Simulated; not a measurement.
# ZrN, CAM-B3LYP: a self-consistent calculation at fixed positions

Program: an electronic-structure code (development build), plane waves with its own PAW datasets. The cell is a known structure type with other elements put in, at an estimated volume. It was generated, and needn't be a real material.

## Input

Lengths are in Å, energies in eV and positions fractional. Keys for the starting density, mixing and convergence are left out.

```yaml
crystal:
  lattice:
    - [0.0, 2.35309, 2.35309]
    - [2.35309, 0.0, 2.35309]
    - [2.35309, 2.35309, 0.0]
  atoms:
    - { symbol: Zr, position: [0.0, 0.0, 0.0] }
    - { symbol: "N", position: [0.5, 0.5, 0.5] }
kpoints:
  mp_grid: { grid: [4, 4, 4], shift: [0, 0, 0] }
magnetization:
  spin_polarized: false
scf:
  occupations: { method: fermi_dirac }
hamiltonian:
  pseudopotentials: { kind: paw }
  xc: cam_b3lyp
basis:
  ecutwfc: 420
```

## Result

The hybrid ran on the mesh above. Its free energy and density were then corrected to a 7×7×7 mesh, by adding the change that a BLYP run showed between the two meshes.

- Free energy: -4587.5010 eV per cell, -2293.7505 eV per atom (its zero depends on the PAW datasets)
- Valence electrons: 17
- k-points at the start of the run: 8
- Spin: not polarised

Electrons near each atom are the smooth valence density's integral over a sphere (radii in Å: Zr 1.40, N 1.02). The spheres may overlap, only waves up to 11 Å⁻¹ are summed, and the values aren't ionic charges.

| Atom | Electrons |
|---|---|
| Zr 1 | 10.08 |
| N 2 | 4.95 |

Long-wave Fourier components of the smooth valence density, as its integral over the cell times exp(-iG·r), in electrons:

| h k l | d, Å | Re | Im |
|---|---|---|---|
| 0 0 1 | 2.717 | 1.99 | 0.00 |
| 0 1 0 | 2.717 | 1.99 | 0.00 |
| 1 0 0 | 2.717 | 1.99 | 0.00 |
| 1 1 1 | 2.717 | 1.99 | 0.00 |
| 0 1 1 | 2.353 | 6.92 | 0.00 |
| 1 0 1 | 2.353 | 6.92 | 0.00 |
| 1 1 0 | 2.353 | 6.92 | 0.00 |
| 0 1 -1 | 1.664 | 3.37 | 0.00 |
| 1 0 -1 | 1.664 | 3.37 | 0.00 |
| 1 1 2 | 1.664 | 3.37 | 0.00 |
| 1 2 1 | 1.664 | 3.37 | 0.00 |
| 1 -1 0 | 1.664 | 3.37 | 0.00 |
| 2 1 1 | 1.664 | 3.37 | 0.00 |
| 1 1 -1 | 1.419 | 0.32 | 0.00 |

This state isn't known to be the ground state.
